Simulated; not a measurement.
# AlLiSi, a composed functional: a self-consistent calculation at fixed positions

Program: an electronic-structure code (development build), plane waves with its own PAW datasets. The cell matches entry 8103924 of the Crystallography Open Database, at 0.979 times its volume per atom.

## Input

Lengths are in Å, energies in eV and positions fractional. Keys for the starting density, mixing and convergence are left out.

```yaml
crystal:
  lattice:
    - [0.0, 2.944807, 2.944807]
    - [2.944807, 0.0, 2.944807]
    - [2.944807, 2.944807, 0.0]
  atoms:
    - { symbol: Al, position: [0.0, 0.0, 0.0] }
    - { symbol: Li, position: [0.5, 0.5, 0.5] }
    - { symbol: Si, position: [0.25, 0.25, 0.25] }
kpoints:
  mp_grid: { grid: [5, 5, 5], shift: [0.0, 0.0, 0.0] }
magnetization:
  spin_polarized: false
scf:
  occupations: { method: fermi_dirac }
  lower_state_search: "off"
hamiltonian:
  pseudopotentials: { kind: paw }
  xc: { exchange: { rpw86: 0.76, pbe: 0.24 }, correlation: pbe }
basis:
  ecutwfc: 420
```

## Result

- Free energy: -1396.9491 eV per cell, -465.6497 eV per atom (its zero depends on the PAW datasets)
- Energy extrapolated to zero smearing: -1396.9466 eV per cell
- Valence electrons: 10
- k-points at the start of the run: 10
- Spin: not polarised

Electrons near each atom are the smooth valence density's integral over a sphere (radii in Å: Al 1.40, Li 1.40, Si 1.40). The spheres may overlap, only waves up to 11 Å⁻¹ are summed, and the values aren't ionic charges.

| Atom | Electrons |
|---|---|
| Al 1 | 2.14 |
| Li 2 | 2.93 |
| Si 3 | 3.52 |

Long-wave Fourier components of the smooth valence density, as its integral over the cell times exp(-iG·r), in electrons:

| h k l | d, Å | Re | Im |
|---|---|---|---|
| 1 1 1 | 3.400 | -1.19 | 1.58 |
| 0 0 1 | 3.400 | -1.19 | -1.58 |
| 0 1 0 | 3.400 | -1.19 | -1.58 |
| 1 0 0 | 3.400 | -1.19 | -1.58 |
| 0 1 1 | 2.945 | 1.22 | 0.00 |
| 1 0 1 | 2.945 | 1.22 | 0.00 |
| 1 1 0 | 2.945 | 1.22 | 0.00 |
| 1 1 2 | 2.082 | 1.49 | 0.00 |
| 1 2 1 | 2.082 | 1.49 | 0.00 |
| 1 -1 0 | 2.082 | 1.49 | 0.00 |
| 2 1 1 | 2.082 | 1.49 | 0.00 |
| 0 1 -1 | 2.082 | 1.49 | 0.00 |
| 1 0 -1 | 2.082 | 1.49 | 0.00 |
| 0 2 1 | 1.776 | -1.58 | -0.21 |

This state isn't known to be the ground state.
